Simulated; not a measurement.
# Sr2F2Cl2, PBE: a self-consistent calculation at fixed positions

Program: an electronic-structure code (development build), plane waves with its own PAW datasets. The cell is strained, with displaced atoms. It was generated, and needn't be a real material.

## Input

Lengths are in Å, energies in eV and positions fractional. Keys for the starting density, mixing and convergence are left out.

```yaml
crystal:
  lattice:
    - [3.926408, 0.095262, -0.003669]
    - [0.095262, 4.023914, -0.029409]
    - [-0.006188, -0.049595, 6.898546]
  atoms:
    - { symbol: Sr, position: [0.266513, 0.248973, 0.174322] }
    - { symbol: Sr, position: [0.756001, 0.726892, 0.78558] }
    - { symbol: F, position: [0.766851, 0.262263, 0.990425] }
    - { symbol: F, position: [0.25341, 0.719381, 0.01822] }
    - { symbol: Cl, position: [0.2139, 0.261343, 0.654518] }
    - { symbol: Cl, position: [0.768437, 0.744345, 0.359352] }
kpoints:
  mp_grid: { grid: [5, 5, 3], shift: [0.5, 0.5, 0.5] }
magnetization:
  spin_polarized: false
scf:
  occupations: { method: fermi_dirac, width: 0.1053 }
  lower_state_search: "off"
hamiltonian:
  pseudopotentials: { kind: paw }
  xc: pbe
basis:
  ecutwfc: 420
```

## Result

- Free energy: -10877.2647 eV per cell, -1812.8775 eV per atom (its zero depends on the PAW datasets)
- Energy extrapolated to zero smearing: -10877.2647 eV per cell
- Valence electrons: 48
- k-points at the start of the run: 38
- Spin: not polarised

Electrons near each atom are the smooth valence density's integral over a sphere (radii in Å: Sr 1.40, F 0.96, Cl 1.28). The spheres may overlap, only waves up to 11 Å⁻¹ are summed, and the values aren't ionic charges.

| Atom | Electrons |
|---|---|
| Sr 1 | 8.19 |
| Sr 2 | 8.10 |
| F 3 | 6.77 |
| F 4 | 6.77 |
| Cl 5 | 6.31 |
| Cl 6 | 6.28 |

Long-wave Fourier components of the smooth valence density, as its integral over the cell times exp(-iG·r), in electrons:

| h k l | d, Å | Re | Im |
|---|---|---|---|
| 0 0 1 | 6.898 | 11.6 | 0.63 |
| 0 1 0 | 4.020 | -3.06 | -0.15 |
| 1 0 0 | 3.923 | 1.76 | 0.08 |
| 0 1 -1 | 3.495 | 0.78 | -0.91 |
| 0 1 1 | 3.452 | -3.71 | -2.58 |
| 0 0 2 | 3.449 | 1.21 | -2.49 |
| 1 0 -1 | 3.412 | 3.85 | -2.78 |
| 1 0 1 | 3.408 | -4.95 | -0.46 |
| 1 1 0 | 2.877 | -4.84 | -0.36 |
| 1 -1 0 | 2.743 | 3.85 | 0.51 |
| 1 1 -1 | 2.666 | 9.46 | 0.88 |
| 1 1 1 | 2.645 | 12.3 | -0.63 |
| 0 1 -2 | 2.636 | 7.90 | -0.89 |
| 0 1 2 | 2.599 | -9.17 | -0.87 |

This state isn't known to be the ground state.
